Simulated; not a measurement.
# Ga3Ta, PBE: a self-consistent calculation at fixed positions

Program: an electronic-structure code (development build), plane waves with its own PAW datasets. The cell is strained, with displaced atoms. It was generated, and needn't be a real material.

## Input

Lengths are in Å, energies in eV and positions fractional. Keys for the starting density, mixing and convergence are left out.

```yaml
crystal:
  lattice:
    - [-0.033222, 3.887992, 0.061047]
    - [3.801412, -0.033222, 0.023594]
    - [1.856268, 1.855385, -4.28299]
  atoms:
    - { symbol: Ga, position: [0.521156, 0.485685, 0.023217] }
    - { symbol: Ta, position: [0.920508, 0.844225, 0.102727] }
    - { symbol: Ga, position: [0.770898, 0.225731, 0.501333] }
    - { symbol: Ga, position: [0.233966, 0.814641, 0.473313] }
kpoints:
  mp_grid: { grid: [5, 5, 4], shift: [0.0, 0.5, 0.5] }
magnetization:
  spin_polarized: false
scf:
  occupations: { method: fermi_dirac, width: 0.0183 }
  lower_state_search: "off"
hamiltonian:
  pseudopotentials: { kind: paw }
  xc: pbe
basis:
  ecutwfc: 420
```

## Result

- Free energy: -21279.5890 eV per cell, -5319.8972 eV per atom (its zero depends on the PAW datasets)
- Energy extrapolated to zero smearing: -21279.5890 eV per cell
- Valence electrons: 52
- k-points at the start of the run: 50
- Spin: not polarised

Electrons near each atom are the smooth valence density's integral over a sphere (radii in Å: Ga 1.40, Ta 1.40). The spheres may overlap, only waves up to 11 Å⁻¹ are summed, and the values aren't ionic charges.

| Atom | Electrons |
|---|---|
| Ga 1 | 12.45 |
| Ta 2 | 11.53 |
| Ga 3 | 12.44 |
| Ga 4 | 12.40 |

Long-wave Fourier components of the smooth valence density, as its integral over the cell times exp(-iG·r), in electrons:

| h k l | d, Å | Re | Im |
|---|---|---|---|
| 0 0 1 | 4.323 | -3.36 | -8.82 |
| 1 0 0 | 3.588 | -0.53 | 5.18 |
| 1 0 1 | 3.502 | -5.69 | 1.30 |
| 0 1 0 | 3.496 | -0.14 | 4.98 |
| 0 1 1 | 3.463 | -6.18 | 3.29 |
| 1 -1 0 | 2.741 | -2.15 | -6.46 |
| 1 1 1 | 2.694 | -4.85 | 3.73 |
| 1 0 -1 | 2.352 | -6.44 | 4.15 |
| 1 -1 -1 | 2.329 | 27.0 | 0.65 |
| 1 1 0 | 2.320 | 23.2 | 1.93 |
| 0 1 -1 | 2.311 | -13.3 | 3.73 |
| 1 -1 1 | 2.301 | 22.4 | -4.16 |
| 0 1 2 | 2.282 | -1.78 | 0.21 |
| 1 0 2 | 2.280 | 0.39 | 0.75 |

This state isn't known to be the ground state.
